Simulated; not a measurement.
# SmAu2Si2, LDA with spin-orbit coupling: a self-consistent calculation at fixed positions

Program: an electronic-structure code (development build), plane waves with its own PAW datasets. The cell is a known structure type with other elements put in, then strained and with its atoms displaced. It was generated, and needn't be a real material.

## Input

Lengths are in Å, energies in eV and positions fractional. Keys for the starting density, mixing and convergence are left out.

```yaml
crystal:
  lattice:
    - [-0.042117, 4.312464, 0.001146]
    - [4.313958, -0.042117, 0.00992]
    - [2.124025, 2.133799, -5.19314]
  atoms:
    - { symbol: Sm, position: [0.993795, 0.002264, 0.993996], spin: 5, spin_axis: [-0.74463, 0.66699, 0.02533] }
    - { symbol: Au, position: [0.746622, 0.252491, 0.512303] }
    - { symbol: Au, position: [0.24947, 0.752361, 0.483822] }
    - { symbol: Si, position: [0.341218, 0.335148, 0.334135] }
    - { symbol: Si, position: [0.667698, 0.66235, 0.677399] }
kpoints:
  mp_grid: { grid: [5, 5, 4], shift: [0.5, 0.5, 0.5] }
magnetization:
  noncollinear: true
  spin_orbit: true
scf:
  occupations: { method: fermi_dirac }
hamiltonian:
  pseudopotentials: { kind: paw_fr }
  xc: lda
basis:
  ecutwfc: 420
```

## Result

- Free energy: -35077.0782 eV per cell, -7015.4156 eV per atom (its zero depends on the PAW datasets)
- Energy extrapolated to zero smearing: -35076.9308 eV per cell
- Valence electrons: 62
- k-points at the start of the run: 100
- Spin: spinor wavefunctions
- Total spin moment of the cell: about (1.4, 0.6, 5.6) μB

Electrons near each atom are the smooth valence density's integral over a sphere (radii in Å: Sm 1.40, Au 1.40, Si 1.40). The spheres may overlap, only waves up to 11 Å⁻¹ are summed, and the values aren't ionic charges. The spin moments are the program's own, under a smooth weight round each atom that overlaps its neighbours', so an atom can show some of a neighbour's spin and they needn't add up to the total.

| Atom | Electrons | Spin moment (x, y, z), μB |
|---|---|---|
| Sm 1 | 13.70 | 1.30, 0.52, 5.06 |
| Au 2 | 18.41 | 0.00, 0.00, 0.00 |
| Au 3 | 18.41 | 0.00, 0.00, 0.00 |
| Si 4 | 4.03 | 0.00, 0.00, 0.00 |
| Si 5 | 3.92 | 0.00, 0.00, 0.00 |

Long-wave Fourier components of the smooth valence density, as its integral over the cell times exp(-iG·r), in electrons:

| h k l | d, Å | Re | Im |
|---|---|---|---|
| 0 0 1 | 5.199 | -21.6 | 0.18 |
| 0 1 0 | 3.991 | 8.90 | -0.17 |
| 1 0 0 | 3.984 | 8.62 | 0.48 |
| 1 0 1 | 3.982 | 6.61 | 0.92 |
| 0 1 1 | 3.978 | 11.5 | 0.31 |
| 1 -1 0 | 3.080 | -12.7 | -0.28 |
| 1 1 1 | 3.020 | -12.5 | 0.19 |
| 0 1 -1 | 2.708 | 7.45 | -0.28 |
| 1 0 -1 | 2.702 | 11.4 | 0.02 |
| 1 0 2 | 2.700 | 12.8 | 0.87 |
| 0 1 2 | 2.696 | 5.50 | 0.34 |
| 1 -1 1 | 2.653 | 27.6 | 1.58 |
| 1 -1 -1 | 2.646 | 27.5 | 0.45 |
| 1 1 0 | 2.616 | 27.3 | 0.15 |

This state isn't known to be the ground state. An open f shell has many self-consistent states, and a run often ends in a higher one.
